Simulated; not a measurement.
# H12B4, r2SCAN: a self-consistent calculation at fixed positions

Program: an electronic-structure code (development build), plane waves with its own PAW datasets. The cell is strained, with displaced atoms. It was generated, and needn't be a real material.

## Input

Lengths are in Å, energies in eV and positions fractional. Keys for the starting density, mixing and convergence are left out.

```yaml
crystal:
  lattice:
    - [4.371585, -0.028375, -0.161406]
    - [-0.041881, 6.544628, 0.035523]
    - [-1.722886, 0.04016, 5.806388]
  atoms:
    - { symbol: H, position: [0.209466, 0.504253, 0.802734] }
    - { symbol: H, position: [0.290125, 0.006525, 0.700404] }
    - { symbol: H, position: [0.788889, 0.495042, 0.200353] }
    - { symbol: H, position: [0.7185, 0.984756, 0.312861] }
    - { symbol: H, position: [0.125808, 0.371461, 0.48462] }
    - { symbol: H, position: [0.381942, 0.876037, 0.018049] }
    - { symbol: H, position: [0.874552, 0.624395, 0.526902] }
    - { symbol: H, position: [0.618184, 0.124887, 0.97418] }
    - { symbol: H, position: [0.789082, 0.356036, 0.662214] }
    - { symbol: H, position: [0.701783, 0.854872, 0.830093] }
    - { symbol: H, position: [0.206213, 0.649454, 0.329864] }
    - { symbol: H, position: [0.298157, 0.147844, 0.169488] }
    - { symbol: B, position: [0.007724, 0.455632, 0.652896] }
    - { symbol: B, position: [0.502253, 0.95685, 0.861834] }
    - { symbol: B, position: [0.993132, 0.536498, 0.35317] }
    - { symbol: B, position: [0.501084, 0.040198, 0.144004] }
kpoints:
  mp_grid: { grid: [4, 3, 3], shift: [0.0, 0.0, 0.0] }
magnetization:
  spin_polarized: false
scf:
  occupations: { method: tetrahedron }
  lower_state_search: "off"
hamiltonian:
  pseudopotentials: { kind: paw }
  xc: r2scan
basis:
  ecutwfc: 500
```

## Result

- Free energy: -817.6808 eV per cell, -51.1051 eV per atom (its zero depends on the PAW datasets)
- Valence electrons: 24
- k-points at the start of the run: 19
- Spin: not polarised

Electrons near each atom are the smooth valence density's integral over a sphere (radii in Å: H 0.66, B 1.15). The spheres may overlap, only waves up to 11 Å⁻¹ are summed, and the values aren't ionic charges.

| Atom | Electrons |
|---|---|
| H 1 | 0.88 |
| H 2 | 0.82 |
| H 3 | 0.88 |
| H 4 | 0.78 |
| H 5 | 0.75 |
| H 6 | 0.79 |
| H 7 | 0.73 |
| H 8 | 0.77 |
| H 9 | 0.82 |
| H 10 | 0.81 |
| H 11 | 0.77 |
| H 12 | 0.79 |
| B 13 | 3.50 |
| B 14 | 3.56 |
| B 15 | 3.40 |
| B 16 | 3.40 |

Long-wave Fourier components of the smooth valence density, as its integral over the cell times exp(-iG·r), in electrons:

| h k l | d, Å | Re | Im |
|---|---|---|---|
| 0 1 0 | 6.544 | 0.02 | -0.03 |
| 0 0 1 | 5.739 | 0.10 | 0.13 |
| 0 1 1 | 4.336 | 6.94 | 0.06 |
| 0 1 -1 | 4.293 | 6.74 | 0.13 |
| 1 0 0 | 4.145 | -0.08 | 0.06 |
| 1 0 -1 | 4.026 | -7.14 | -0.11 |
| 1 -1 0 | 3.516 | -9.09 | 0.12 |
| 1 1 0 | 3.487 | -9.25 | -0.09 |
| 1 -1 -1 | 3.454 | 1.61 | 0.10 |
| 1 1 -1 | 3.405 | -1.72 | 0.12 |
| 0 2 0 | 3.272 | 7.78 | 0.30 |
| 1 0 1 | 2.943 | -4.87 | -0.07 |
| 0 0 2 | 2.869 | -2.52 | 0.11 |
| 0 2 1 | 2.855 | -3.69 | -0.01 |

This state isn't known to be the ground state.
